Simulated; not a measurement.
# Sb2Tl2Na2, a composed functional: a self-consistent calculation at fixed positions

Program: an electronic-structure code (development build), plane waves with its own PAW datasets. The cell is a known structure type with other elements put in, at an estimated volume. It was generated, and needn't be a real material.

## Input

Lengths are in Å, energies in eV and positions fractional. Keys for the starting density, mixing and convergence are left out.

```yaml
crystal:
  lattice:
    - [4.776039, 0.0, 0.0]
    - [0.0, 4.776039, 0.0]
    - [0.0, 0.0, 8.036146]
  atoms:
    - { symbol: Sb, position: [0.0, 0.5, 0.213] }
    - { symbol: Sb, position: [0.5, 0.0, 0.787] }
    - { symbol: Tl, position: [0.0, 0.0, 0.0] }
    - { symbol: Tl, position: [0.5, 0.5, 0.0] }
    - { symbol: Na, position: [0.0, 0.5, 0.64] }
    - { symbol: Na, position: [0.5, 0.0, 0.36] }
kpoints:
  mp_grid: { grid: [4, 4, 3], shift: [0.0, 0.0, 0.5] }
magnetization:
  spin_polarized: false
scf:
  occupations: { method: cold, width: 0.0742 }
  lower_state_search: "off"
hamiltonian:
  pseudopotentials: { kind: paw }
  xc: { exchange: { pbe: 0.46, slater: 0.54 }, correlation: pbe }
basis:
  ecutwfc: 420
```

## Result

- Free energy: -38148.4056 eV per cell, -6358.0676 eV per atom (its zero depends on the PAW datasets)
- Energy extrapolated to zero smearing: -38148.4040 eV per cell
- Valence electrons: 74
- k-points at the start of the run: 12
- Spin: not polarised

Electrons near each atom are the smooth valence density's integral over a sphere (radii in Å: Sb 1.40, Tl 1.40, Na 1.40). The spheres may overlap, only waves up to 11 Å⁻¹ are summed, and the values aren't ionic charges.

| Atom | Electrons |
|---|---|
| Sb 1 | 13.12 |
| Sb 2 | 13.12 |
| Tl 3 | 11.39 |
| Tl 4 | 11.39 |
| Na 5 | 8.16 |
| Na 6 | 8.16 |

Long-wave Fourier components of the smooth valence density, as its integral over the cell times exp(-iG·r), in electrons:

| h k l | d, Å | Re | Im |
|---|---|---|---|
| 0 0 1 | 8.036 | 19.1 | 0.00 |
| 0 1 1 | 4.106 | 0.00 | 10.2 |
| 0 1 -1 | 4.106 | 0.00 | -10.2 |
| 1 0 1 | 4.106 | 0.00 | -10.2 |
| 1 0 -1 | 4.106 | 0.00 | 10.2 |
| 0 0 2 | 4.018 | -4.48 | 0.00 |
| 1 1 0 | 3.377 | -17.7 | 0.00 |
| 1 -1 0 | 3.377 | -17.7 | 0.00 |
| 1 1 1 | 3.113 | 18.7 | 0.00 |
| 1 1 -1 | 3.113 | 18.7 | 0.00 |
| 1 -1 1 | 3.113 | 18.7 | 0.00 |
| 1 -1 -1 | 3.113 | 18.7 | 0.00 |
| 0 1 2 | 3.075 | 0.00 | 21.2 |
| 0 1 -2 | 3.075 | 0.00 | -21.2 |

This state isn't known to be the ground state.
